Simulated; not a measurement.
# Sr2F2Hg2P2, r2SCAN: a self-consistent calculation at fixed positions

Program: an electronic-structure code (development build), plane waves with its own PAW datasets. The cell is a known structure type with other elements put in, at an estimated volume. It was generated, and needn't be a real material.

## Input

Lengths are in Å, energies in eV and positions fractional. Keys for the starting density, mixing and convergence are left out.

```yaml
crystal:
  lattice:
    - [4.216543, 0.0, 0.0]
    - [0.0, 4.216543, 0.0]
    - [0.0, 0.0, 9.424904]
  atoms:
    - { symbol: Sr, position: [0.25, 0.25, 0.3424] }
    - { symbol: Sr, position: [0.75, 0.75, 0.6576] }
    - { symbol: F, position: [0.25, 0.75, 0.5] }
    - { symbol: F, position: [0.75, 0.25, 0.5] }
    - { symbol: Hg, position: [0.25, 0.75, 0.0] }
    - { symbol: Hg, position: [0.75, 0.25, 0.0] }
    - { symbol: P, position: [0.75, 0.75, 0.1642] }
    - { symbol: P, position: [0.25, 0.25, 0.8358] }
kpoints:
  mp_grid: { grid: [4, 4, 2], shift: [0.5, 0.5, 0.0] }
magnetization:
  spin_polarized: false
scf:
  occupations: { method: fermi_dirac }
  lower_state_search: "off"
hamiltonian:
  pseudopotentials: { kind: paw }
  xc: r2scan
basis:
  ecutwfc: 500
```

## Result

- Free energy: -37912.1252 eV per cell, -4739.0156 eV per atom (its zero depends on the PAW datasets)
- Energy extrapolated to zero smearing: -37912.1251 eV per cell
- Valence electrons: 84
- k-points at the start of the run: 6
- Spin: not polarised

Electrons near each atom are the smooth valence density's integral over a sphere (radii in Å: Sr 1.40, F 0.96, Hg 1.40, P 1.39). The spheres may overlap, only waves up to 11 Å⁻¹ are summed, and the values aren't ionic charges.

| Atom | Electrons |
|---|---|
| Sr 1 | 7.95 |
| Sr 2 | 7.95 |
| F 3 | 6.73 |
| F 4 | 6.73 |
| Hg 5 | 18.76 |
| Hg 6 | 18.76 |
| P 7 | 4.55 |
| P 8 | 4.55 |

Long-wave Fourier components of the smooth valence density, as its integral over the cell times exp(-iG·r), in electrons:

| h k l | d, Å | Re | Im |
|---|---|---|---|
| 0 0 1 | 9.425 | 19.0 | 0.00 |
| 0 0 2 | 4.713 | 36.7 | 0.00 |
| 0 1 1 | 3.849 | -5.02 | 0.00 |
| 0 1 -1 | 3.849 | 5.02 | 0.00 |
| 1 0 1 | 3.849 | -5.02 | 0.00 |
| 1 0 -1 | 3.849 | 5.02 | 0.00 |
| 0 1 2 | 3.142 | 12.4 | 0.00 |
| 0 1 -2 | 3.142 | -12.4 | 0.00 |
| 1 0 2 | 3.142 | 12.4 | 0.00 |
| 1 0 -2 | 3.142 | -12.4 | 0.00 |
| 0 0 3 | 3.142 | 20.2 | 0.00 |
| 1 1 0 | 2.982 | 23.3 | 0.00 |
| 1 -1 0 | 2.982 | -23.3 | 0.00 |
| 1 1 1 | 2.843 | 16.3 | 0.00 |

This state isn't known to be the ground state.
